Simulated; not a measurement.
# F8W2K4, PBE: a self-consistent calculation at fixed positions

Program: an electronic-structure code (development build), plane waves with its own PAW datasets. The cell is a known structure type with other elements put in, at an estimated volume. It was generated, and needn't be a real material.

## Input

Lengths are in Å, energies in eV and positions fractional. Keys for the starting density, mixing and convergence are left out.

```yaml
crystal:
  lattice:
    - [0.0, 6.270494, 0.0]
    - [6.362934, -3.135247, 0.0]
    - [3.39905, 0.0, -6.981459]
  atoms:
    - { symbol: F, position: [0.336, 0.672, 0.623] }
    - { symbol: F, position: [0.664, 0.328, 0.377] }
    - { symbol: W, position: [0.1755, 0.351, 0.7725] }
    - { symbol: W, position: [0.8245, 0.649, 0.2275] }
    - { symbol: F, position: [0.084, 0.168, 0.649] }
    - { symbol: F, position: [0.916, 0.832, 0.351] }
    - { symbol: F, position: [0.38, 0.282, 0.926] }
    - { symbol: F, position: [0.098, 0.718, 0.074] }
    - { symbol: F, position: [0.62, 0.718, 0.074] }
    - { symbol: F, position: [0.902, 0.282, 0.926] }
    - { symbol: K, position: [0.846, 0.692, 0.741] }
    - { symbol: K, position: [0.154, 0.308, 0.259] }
    - { symbol: K, position: [0.51, 0.02, 0.765] }
    - { symbol: K, position: [0.49, 0.98, 0.235] }
kpoints:
  mp_grid: { grid: [4, 3, 3], shift: [0.0, 0.0, 0.5] }
magnetization:
  spin_polarized: false
scf:
  occupations: { method: fermi_dirac }
  lower_state_search: "off"
hamiltonian:
  pseudopotentials: { kind: paw }
  xc: pbe
basis:
  ecutwfc: 420
```

## Result

- Free energy: -33384.3291 eV per cell, -2384.5949 eV per atom (its zero depends on the PAW datasets)
- Energy extrapolated to zero smearing: -33384.0467 eV per cell
- Valence electrons: 120
- k-points at the start of the run: 19
- Spin: not polarised

Electrons near each atom are the smooth valence density's integral over a sphere (radii in Å: F 0.96, W 1.40, K 1.40). The spheres may overlap, only waves up to 11 Å⁻¹ are summed, and the values aren't ionic charges.

| Atom | Electrons |
|---|---|
| F 1 | 6.77 |
| F 2 | 6.77 |
| W 3 | 13.66 |
| W 4 | 13.66 |
| F 5 | 6.81 |
| F 6 | 6.81 |
| F 7 | 6.79 |
| F 8 | 6.79 |
| F 9 | 6.79 |
| F 10 | 6.79 |
| K 11 | 7.83 |
| K 12 | 7.83 |
| K 13 | 7.82 |
| K 14 | 7.82 |

Long-wave Fourier components of the smooth valence density, as its integral over the cell times exp(-iG·r), in electrons:

| h k l | d, Å | Re | Im |
|---|---|---|---|
| 0 0 1 | 6.981 | 10.3 | 0.00 |
| 0 1 1 | 5.857 | 15.0 | 0.00 |
| 0 1 0 | 5.721 | -9.36 | 0.00 |
| 1 0 0 | 5.499 | 9.58 | 0.00 |
| 1 -1 0 | 5.499 | 9.58 | 0.00 |
| 1 0 1 | 4.843 | 18.7 | 0.00 |
| 1 -1 -1 | 4.843 | 18.7 | 0.00 |
| 1 0 -1 | 3.936 | -19.3 | 0.00 |
| 1 -1 1 | 3.936 | -19.3 | 0.00 |
| 0 1 2 | 3.813 | 23.1 | 0.00 |
| 0 1 -1 | 3.701 | -19.6 | 0.00 |
| 1 1 1 | 3.496 | -9.74 | 0.00 |
| 1 -2 -1 | 3.496 | -9.74 | 0.00 |
| 0 0 2 | 3.491 | -27.6 | 0.00 |

This state isn't known to be the ground state.
